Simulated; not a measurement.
# EuBaCd2O5, PBEsol +U: a self-consistent calculation at fixed positions

Program: an electronic-structure code (development build), plane waves with its own PAW datasets. The cell is a known structure type with other elements put in, at an estimated volume. It was generated, and needn't be a real material.

## Input

Lengths are in Å, energies in eV and positions fractional. Keys for the starting density, mixing and convergence are left out.

```yaml
crystal:
  lattice:
    - [4.30404124, 0.0, 0.0]
    - [0.0, 4.28843541, 0.0]
    - [0.0, 0.0, 8.27569164]
  atoms:
    - { symbol: Eu, position: [0.0, 0.0, 0.5], spin: 7.0 }
    - { symbol: Ba, position: [0.0, 0.0, 0.0] }
    - { symbol: Cd, position: [0.5, 0.5, 0.26421] }
    - { symbol: Cd, position: [0.5, 0.5, 0.73579] }
    - { symbol: O, position: [0.5, 0.5, 0.0] }
    - { symbol: O, position: [0.5, 0.0, 0.3143] }
    - { symbol: O, position: [0.5, 0.0, 0.6857] }
    - { symbol: O, position: [0.0, 0.5, 0.3129] }
    - { symbol: O, position: [0.0, 0.5, 0.6871] }
kpoints:
  mp_grid: { grid: [4, 4, 2], shift: [0.5, 0.5, 0.0] }
magnetization:
  spin_polarized: true
scf:
  occupations: { method: gaussian, width: 0.0243 }
  lower_state_search: "off"
hamiltonian:
  pseudopotentials: { kind: paw }
  xc: pbesol
  hubbard:
    projectors: all-electron-ortho-atomic
    sites: [{ species: Eu, l: f, u_eff: 6.87 }]
basis:
  ecutwfc: 420
```

## Result

- Free energy: -33701.1576 eV per cell, -3744.5731 eV per atom (its zero depends on the PAW datasets)
- Energy extrapolated to zero smearing: -33701.1576 eV per cell
- Valence electrons: 97
- k-points at the start of the run: 8
- Spin: collinear
- Total spin moment of the cell: about 6.0 μB

Electrons near each atom are the smooth valence density's integral over a sphere (radii in Å: Eu 1.40, Ba 1.40, Cd 1.40, O 0.95). The spheres may overlap, only waves up to 11 Å⁻¹ are summed, and the values aren't ionic charges. The spin moments are the program's own, from other spheres that don't overlap.

| Atom | Electrons | Spin moment, μB |
|---|---|---|
| Eu 1 | 14.42 | 6.07 |
| Ba 2 | 7.28 | 0.00 |
| Cd 3 | 18.91 | 0.00 |
| Cd 4 | 18.91 | 0.00 |
| O 5 | 5.55 | 0.00 |
| O 6 | 5.53 | -0.05 |
| O 7 | 5.53 | -0.05 |
| O 8 | 5.53 | -0.05 |
| O 9 | 5.53 | -0.05 |

Eigenvalues of the Hubbard occupation matrices (spin up; spin down):

- Eu 1 4f: 0.15 1.00 1.00 1.00 1.00 1.00 1.00; 0.00 0.00 0.00 0.00 0.00 0.00 0.01

Long-wave Fourier components of the smooth valence density, as its integral over the cell times exp(-iG·r), in electrons:

| h k l | d, Å | Re | Im |
|---|---|---|---|
| 0 0 1 | 8.276 | -13.5 | 0.00 |
| 1 0 0 | 4.304 | -19.8 | 0.00 |
| 0 1 0 | 4.288 | -19.8 | 0.00 |
| 0 0 2 | 4.138 | -23.2 | 0.00 |
| 1 0 1 | 3.818 | -8.92 | 0.00 |
| 1 0 -1 | 3.818 | -8.92 | 0.00 |
| 0 1 1 | 3.808 | -9.08 | 0.00 |
| 0 1 -1 | 3.808 | -9.08 | 0.00 |
| 1 1 0 | 3.038 | 26.5 | 0.00 |
| 1 -1 0 | 3.038 | 26.5 | 0.00 |
| 1 0 2 | 2.983 | 34.5 | 0.00 |
| 1 0 -2 | 2.983 | 34.5 | 0.00 |
| 0 1 2 | 2.978 | 34.7 | 0.00 |
| 0 1 -2 | 2.978 | 34.7 | 0.00 |

This state isn't known to be the ground state.
